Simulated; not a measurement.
# HfSi2, r2SCANh: a self-consistent calculation at fixed positions

Program: an electronic-structure code (development build), plane waves with its own PAW datasets. The cell is a known structure type with other elements put in, at an estimated volume. It was generated, and needn't be a real material.

## Input

Lengths are in Å, energies in eV and positions fractional. Keys for the starting density, mixing and convergence are left out.

```yaml
crystal:
  lattice:
    - [3.609707, 0.0, 0.0]
    - [-1.804853, 3.126098, 0.0]
    - [0.0, 0.0, 4.000567]
  atoms:
    - { symbol: Hf, position: [0.0, 0.0, 0.0] }
    - { symbol: Si, position: [0.3333, 0.6667, 0.5] }
    - { symbol: Si, position: [0.6666, 0.3333, 0.5] }
kpoints:
  mp_grid: { grid: [4, 4, 3], shift: [0, 0, 0] }
magnetization:
  spin_polarized: false
scf:
  occupations: { method: cold, width: 0.0531 }
hamiltonian:
  pseudopotentials: { kind: paw }
  xc: r2scanh
basis:
  ecutwfc: 500
```

## Result

The hybrid ran on the mesh above. Its free energy and density were then corrected to a 6×6×5 mesh, by adding the change that an r2SCAN run showed between the two meshes.

- Free energy: -17008.2863 eV per cell, -5669.4288 eV per atom (its zero depends on the PAW datasets)
- Valence electrons: 34
- k-points at the start of the run: 14
- Spin: not polarised

Electrons near each atom are the smooth valence density's integral over a sphere (radii in Å: Hf 1.40, Si 1.40). The spheres may overlap, only waves up to 11 Å⁻¹ are summed, and the values aren't ionic charges.

| Atom | Electrons |
|---|---|
| Hf 1 | 23.99 |
| Si 2 | 4.45 |
| Si 3 | 4.45 |

Long-wave Fourier components of the smooth valence density, as the integral over the cell of the density times exp(-iG·r), in electrons:

| h k l | d, Å | Re | Im |
|---|---|---|---|
| 0 0 1 | 4.001 | 16.2 | 0.00 |
| 0 1 0 | 3.126 | 16.6 | 0.00 |
| 1 0 0 | 3.126 | 16.6 | 0.00 |
| 1 -1 0 | 3.126 | 16.6 | 0.00 |
| 0 1 1 | 2.463 | 15.4 | 0.00 |
| 0 1 -1 | 2.463 | 15.4 | 0.00 |
| 1 0 1 | 2.463 | 15.4 | 0.00 |
| 1 0 -1 | 2.463 | 15.4 | 0.00 |
| 1 -1 1 | 2.463 | 15.4 | 0.00 |
| 1 -1 -1 | 2.463 | 15.4 | 0.00 |
| 0 0 2 | 2.000 | 12.2 | 0.00 |
| 1 1 0 | 1.805 | 10.4 | 0.00 |
| 1 -2 0 | 1.805 | 10.4 | 0.00 |
| 2 -1 0 | 1.805 | 10.4 | 0.00 |

This state isn't known to be the ground state.
